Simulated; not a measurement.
# CH4, a composed functional: a self-consistent calculation at fixed positions

Program: an electronic-structure code (development build), plane waves with its own PAW datasets. The system is an isolated atom, molecule or cluster in a periodic box.

## Input

Lengths are in Å, energies in eV and positions fractional. Keys for the starting density, mixing and convergence are left out.

```yaml
crystal:
  lattice:
    - [13.003161, 0.0, 0.0]
    - [0.0, 12.651597, 0.0]
    - [0.0, 0.0, 12.959474]
  atoms:
    - { symbol: C, position: [0.5118931, 0.530399472, 0.496286857] }
    - { symbol: H, position: [0.566459901, 0.554412658, 0.435001576] }
    - { symbol: H, position: [0.537154019, 0.546034985, 0.564998424] }
    - { symbol: H, position: [0.515694841, 0.445587342, 0.490880779] }
    - { symbol: H, position: [0.433540099, 0.553340871, 0.483531934] }
kpoints:
  mp_grid: { grid: [1, 1, 1], shift: [0.0, 0.0, 0.0] }
magnetization:
  spin_polarized: false
scf:
  occupations: { method: fixed }
  lower_state_search: "off"
hamiltonian:
  pseudopotentials: { kind: paw }
  xc: { exchange: rpw86, correlation: lda }
basis:
  ecutwfc: 420
```

## Result

- Free energy: -327.9134 eV per cell, -65.5827 eV per atom (its zero depends on the PAW datasets)
- Valence electrons: 8
- k-points at the start of the run: 1
- Spin: not polarised

Electrons near each atom are the smooth valence density's integral over a sphere (radii in Å: C 1.06, H 0.66). The spheres may overlap, only waves up to 11 Å⁻¹ are summed, and the values aren't ionic charges.

| Atom | Electrons |
|---|---|
| C 1 | 4.75 |
| H 2 | 0.86 |
| H 3 | 1.05 |
| H 4 | 0.91 |
| H 5 | 0.90 |

Long-wave Fourier components of the smooth valence density, as its integral over the cell times exp(-iG·r), in electrons:

| h k l | d, Å | Re | Im |
|---|---|---|---|
| 1 0 0 | 13.003 | -7.59 | 0.61 |
| 0 0 1 | 12.960 | -7.63 | -0.25 |
| 0 1 0 | 12.652 | -7.51 | 1.34 |
| 1 0 1 | 9.179 | 7.29 | -0.33 |
| 1 0 -1 | 9.179 | 7.21 | -0.77 |
| 1 1 0 | 9.068 | 7.04 | -1.82 |
| 1 -1 0 | 9.068 | 7.22 | 0.68 |
| 0 1 1 | 9.053 | 7.21 | -1.03 |
| 0 1 -1 | 9.053 | 7.11 | -1.49 |
| 1 1 1 | 7.430 | -6.81 | 1.51 |
| 1 1 -1 | 7.430 | -6.66 | 1.88 |
| 1 -1 1 | 7.430 | -6.88 | -0.86 |
| 1 -1 -1 | 7.430 | -6.90 | -0.45 |
| 2 0 0 | 6.502 | 6.50 | -1.11 |

This state isn't known to be the ground state.
